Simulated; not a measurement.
# O4Zr2, a composed functional: a self-consistent calculation at fixed positions

Program: an electronic-structure code (development build), plane waves with its own PAW datasets. The cell is strained, with displaced atoms. It was generated, and needn't be a real material.

## Input

Lengths are in Å, energies in eV and positions fractional. Keys for the starting density, mixing and convergence are left out.

```yaml
crystal:
  lattice:
    - [3.52537385, 0.03595353, -0.02405327]
    - [0.03595353, 3.48093297, -0.00432556]
    - [-0.03470282, -0.0062407, 4.99022826]
  atoms:
    - { symbol: O, position: [0.97152521, 0.52366257, 0.0603053] }
    - { symbol: O, position: [0.01548469, 0.50492028, 0.54132317] }
    - { symbol: O, position: [0.47928843, 0.9818393, 0.43136662] }
    - { symbol: O, position: [0.53841413, 0.0029512, 0.93976818] }
    - { symbol: Zr, position: [0.98397438, 0.99997797, 0.99781914] }
    - { symbol: Zr, position: [0.4804077, 0.50055962, 0.50898055] }
kpoints:
  mp_grid: { grid: [5, 5, 4], shift: [0.5, 0.5, 0.0] }
magnetization:
  spin_polarized: false
scf:
  occupations: { method: cold, width: 0.0142 }
  lower_state_search: "off"
hamiltonian:
  pseudopotentials: { kind: paw }
  xc: { exchange: r2scan, correlation: pbe }
basis:
  ecutwfc: 500
```

## Result

- Free energy: -10661.6562 eV per cell, -1776.9427 eV per atom (its zero depends on the PAW datasets)
- Energy extrapolated to zero smearing: -10661.6562 eV per cell
- Valence electrons: 48
- k-points at the start of the run: 51
- Spin: not polarised

Electrons near each atom are the smooth valence density's integral over a sphere (radii in Å: O 0.95, Zr 1.40). The spheres may overlap, only waves up to 11 Å⁻¹ are summed, and the values aren't ionic charges.

| Atom | Electrons |
|---|---|
| O 1 | 6.18 |
| O 2 | 6.21 |
| O 3 | 6.15 |
| O 4 | 6.24 |
| Zr 5 | 12.83 |
| Zr 6 | 12.58 |

Long-wave Fourier components of the smooth valence density, as its integral over the cell times exp(-iG·r), in electrons:

| h k l | d, Å | Re | Im |
|---|---|---|---|
| 0 0 1 | 4.990 | -0.08 | -0.29 |
| 1 0 0 | 3.525 | 0.15 | 0.79 |
| 0 1 0 | 3.480 | 0.03 | 1.39 |
| 1 0 -1 | 2.898 | 11.4 | 4.45 |
| 1 0 1 | 2.860 | 10.8 | 3.46 |
| 0 1 -1 | 2.858 | 11.1 | -0.10 |
| 0 1 1 | 2.852 | 12.1 | -0.05 |
| 1 1 0 | 2.502 | -6.50 | 1.49 |
| 0 0 2 | 2.495 | 21.8 | 0.62 |
| 1 -1 0 | 2.451 | -6.44 | 0.83 |
| 1 1 -1 | 2.247 | 1.00 | 0.17 |
| 1 1 1 | 2.227 | -0.83 | 1.87 |
| 1 -1 -1 | 2.207 | 1.17 | -1.41 |
| 1 -1 1 | 2.193 | -0.51 | 0.18 |

This state isn't known to be the ground state.
